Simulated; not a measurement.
# In2O6Si2, PBE: a self-consistent calculation at fixed positions

Program: an electronic-structure code (development build), plane waves with its own PAW datasets. The cell is a known structure type with other elements put in, at an estimated volume. It was generated, and needn't be a real material.

## Input

Lengths are in Å, energies in eV and positions fractional. Keys for the starting density, mixing and convergence are left out.

```yaml
crystal:
  lattice:
    - [2.544138, 4.406572, 0.0]
    - [-2.544138, 4.406572, 0.0]
    - [-2.544138, 1.468854, 5.430507]
  atoms:
    - { symbol: In, position: [0.0, 0.0, 0.0] }
    - { symbol: In, position: [0.5, 0.0, 0.5] }
    - { symbol: O, position: [0.9638, 0.7862, 0.75] }
    - { symbol: O, position: [0.25, 0.2138, 0.75] }
    - { symbol: O, position: [0.5362, 0.5, 0.75] }
    - { symbol: O, position: [0.0362, 0.2138, 0.25] }
    - { symbol: O, position: [0.75, 0.7862, 0.25] }
    - { symbol: O, position: [0.4638, 0.5, 0.25] }
    - { symbol: Si, position: [0.25, 0.5, 0.75] }
    - { symbol: Si, position: [0.75, 0.5, 0.25] }
kpoints:
  mp_grid: { grid: [4, 5, 4], shift: [0.0, 0.5, 0.5] }
magnetization:
  spin_polarized: false
scf:
  occupations: { method: fermi_dirac }
  lower_state_search: "off"
hamiltonian:
  pseudopotentials: { kind: paw }
  xc: pbe
basis:
  ecutwfc: 420
```

## Result

- Free energy: -15870.0660 eV per cell, -1587.0066 eV per atom (its zero depends on the PAW datasets)
- Energy extrapolated to zero smearing: -15870.0182 eV per cell
- Valence electrons: 70
- k-points at the start of the run: 40
- Spin: not polarised

Electrons near each atom are the smooth valence density's integral over a sphere (radii in Å: In 1.40, O 0.95, Si 1.40). The spheres may overlap, only waves up to 11 Å⁻¹ are summed, and the values aren't ionic charges.

| Atom | Electrons |
|---|---|
| In 1 | 11.47 |
| In 2 | 11.47 |
| O 3 | 5.95 |
| O 4 | 5.95 |
| O 5 | 5.95 |
| O 6 | 5.95 |
| O 7 | 5.95 |
| O 8 | 5.95 |
| Si 9 | 8.84 |
| Si 10 | 8.84 |

Long-wave Fourier components of the smooth valence density, as its integral over the cell times exp(-iG·r), in electrons:

| h k l | d, Å | Re | Im |
|---|---|---|---|
| 0 1 0 | 3.876 | 9.12 | 0.00 |
| 1 0 -1 | 3.876 | 9.12 | 0.00 |
| 1 1 1 | 3.876 | 9.12 | 0.00 |
| 0 1 2 | 2.991 | 22.0 | 0.00 |
| 1 0 1 | 2.991 | 22.0 | 0.00 |
| 1 1 -1 | 2.991 | 22.0 | 0.00 |
| 0 0 2 | 2.715 | -13.3 | 0.00 |
| 1 2 1 | 2.544 | 3.05 | 0.00 |
| 1 -1 -1 | 2.544 | 3.05 | 0.00 |
| 2 1 0 | 2.544 | 3.05 | 0.00 |
| 1 2 0 | 2.304 | -17.4 | 0.00 |
| 1 -1 -2 | 2.304 | -17.4 | 0.00 |
| 2 1 -1 | 2.304 | 17.4 | 0.00 |
| 1 2 2 | 2.304 | 17.4 | 0.00 |

This state isn't known to be the ground state.
